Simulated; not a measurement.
# NiO2H2, r2SCAN +U: a self-consistent calculation at fixed positions

Program: an electronic-structure code (development build), plane waves with its own PAW datasets. The cell is strained, with displaced atoms. It was generated, and needn't be a real material.

## Input

Lengths are in Å, energies in eV and positions fractional. Keys for the starting density, mixing and convergence are left out.

```yaml
crystal:
  lattice:
    - [3.15341, 0.08148, -0.051954]
    - [-1.506142, 2.744286, 0.061069]
    - [-0.076531, 0.059691, 4.846956]
  atoms:
    - { symbol: Ni, position: [0.991506, 0.9949, 0.995212] }
    - { symbol: O, position: [0.337085, 0.676574, 0.21924] }
    - { symbol: O, position: [0.684963, 0.359645, 0.795871] }
    - { symbol: H, position: [0.33649, 0.676461, 0.462827] }
    - { symbol: H, position: [0.687745, 0.32933, 0.547755] }
kpoints:
  mp_grid: { grid: [6, 6, 4], shift: [0.5, 0.5, 0.5] }
magnetization:
  spin_polarized: true
scf:
  occupations: { method: fermi_dirac }
hamiltonian:
  pseudopotentials: { kind: paw }
  xc: r2scan
  hubbard:
    projectors: all-electron-ortho-atomic
    sites: [{ species: Ni, l: d, u_eff: 1.64 }]
basis:
  ecutwfc: 500
```

## Result

- Free energy: -7012.6644 eV per cell, -1402.5329 eV per atom (its zero depends on the PAW datasets)
- Energy extrapolated to zero smearing: -7012.6644 eV per cell
- Valence electrons: 32
- k-points at the start of the run: 72
- Spin: collinear
- Total spin moment of the cell: about 2.0 μB

Electrons near each atom are the smooth valence density's integral over a sphere (radii in Å: Ni 1.38, O 0.95, H 0.66). The spheres may overlap, only waves up to 11 Å⁻¹ are summed, and the values aren't ionic charges. The spin moments are the program's own, from other spheres that don't overlap.

| Atom | Electrons | Spin moment, μB |
|---|---|---|
| Ni 1 | 17.46 | 1.69 |
| O 2 | 5.69 | 0.07 |
| O 3 | 5.71 | 0.08 |
| H 4 | 0.66 | 0.00 |
| H 5 | 0.62 | 0.00 |

Eigenvalues of the Hubbard occupation matrices (spin up; spin down):

- Ni 1 3d: 0.99 0.99 1.00 1.00 1.00; 0.13 0.15 0.99 1.00 1.00

Long-wave Fourier components of the smooth valence density, as the integral over the cell of the density times exp(-iG·r), in electrons:

| h k l | d, Å | Re | Im |
|---|---|---|---|
| 0 0 1 | 4.844 | 17.0 | 0.38 |
| 1 0 0 | 2.803 | 8.67 | 0.99 |
| 0 1 0 | 2.782 | 7.96 | 0.95 |
| 1 -1 0 | 2.682 | 8.15 | 0.12 |
| 1 0 -1 | 2.444 | 18.3 | 0.13 |
| 0 1 1 | 2.440 | 17.7 | -0.12 |
| 0 0 2 | 2.422 | 5.83 | 1.33 |
| 1 0 1 | 2.409 | 4.83 | 1.85 |
| 1 -1 -1 | 2.388 | 5.04 | -0.77 |
| 0 1 -1 | 2.385 | 5.07 | 0.48 |
| 1 -1 1 | 2.306 | 17.4 | 0.53 |
| 0 1 2 | 1.851 | 13.9 | 0.00 |
| 1 0 -2 | 1.848 | 13.7 | 0.04 |
| 1 -1 -2 | 1.835 | 9.98 | -0.35 |

This state isn't known to be the ground state.
